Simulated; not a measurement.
# Li4H4Rh, r2SCAN: a self-consistent calculation at fixed positions

Program: an electronic-structure code (development build), plane waves with its own PAW datasets. The cell is a crystal's, with a point defect. It was generated, and needn't be a real material.

## Input

Lengths are in Å, energies in eV and positions fractional. Keys for the starting density, mixing and convergence are left out.

```yaml
crystal:
  lattice:
    - [0.007623, 0.001131, 4.028864]
    - [3.135431, -3.11837, 2.019433]
    - [3.127582, 3.118144, -2.007687]
  atoms:
    - { symbol: Li, position: [0.212158, 0.186073, 0.609786] }
    - { symbol: Li, position: [0.419842, 0.386252, 0.188669] }
    - { symbol: Li, position: [0.78842, 0.810785, 0.391022] }
    - { symbol: Li, position: [0.600352, 0.602426, 0.815889] }
    - { symbol: H, position: [0.286916, 0.7672, 0.350691] }
    - { symbol: H, position: [0.076249, 0.635763, 0.783567] }
    - { symbol: H, position: [0.711711, 0.224893, 0.639972] }
    - { symbol: Rh, position: [0.925293, 0.367207, 0.226863] }
    - { symbol: H, position: [0.005403, 0.000326, 0.003765] }
kpoints:
  mp_grid: { grid: [5, 4, 4], shift: [0.5, 0.0, 0.5] }
magnetization:
  spin_polarized: false
scf:
  occupations: { method: fermi_dirac }
  lower_state_search: "off"
hamiltonian:
  pseudopotentials: { kind: paw }
  xc: r2scan
basis:
  ecutwfc: 500
```

## Result

- Free energy: -7295.2750 eV per cell, -810.5861 eV per atom (its zero depends on the PAW datasets)
- Energy extrapolated to zero smearing: -7295.2399 eV per cell
- Valence electrons: 33
- k-points at the start of the run: 40
- Spin: not polarised

Electrons near each atom are the smooth valence density's integral over a sphere (radii in Å: Li 1.40, H 0.66, Rh 1.40). The spheres may overlap, only waves up to 11 Å⁻¹ are summed, and the values aren't ionic charges.

| Atom | Electrons |
|---|---|
| Li 1 | 4.10 |
| Li 2 | 4.44 |
| Li 3 | 3.28 |
| Li 4 | 3.36 |
| H 5 | 0.61 |
| H 6 | 0.62 |
| H 7 | 0.60 |
| Rh 8 | 16.63 |
| H 9 | 0.53 |

Long-wave Fourier components of the smooth valence density, as its integral over the cell times exp(-iG·r), in electrons:

| h k l | d, Å | Re | Im |
|---|---|---|---|
| 0 1 0 | 4.420 | -10.7 | -9.69 |
| 0 0 1 | 4.419 | 0.15 | -12.9 |
| 1 1 0 | 3.394 | -2.96 | -10.7 |
| 1 0 0 | 3.385 | 9.29 | 5.22 |
| 1 1 -1 | 3.383 | 9.93 | -4.38 |
| 1 0 -1 | 3.382 | -4.27 | 10.4 |
| 0 1 1 | 3.131 | -10.6 | 5.82 |
| 0 1 -1 | 3.119 | 4.64 | -7.94 |
| 1 1 1 | 2.302 | -2.89 | 0.75 |
| 1 2 0 | 2.302 | -5.36 | 6.49 |
| 1 0 1 | 2.297 | 3.64 | -5.98 |
| 1 2 -1 | 2.296 | -2.19 | -3.08 |
| 1 -1 -1 | 2.295 | -4.42 | -6.88 |
| 1 0 -2 | 2.295 | -2.90 | -1.44 |

This state isn't known to be the ground state.
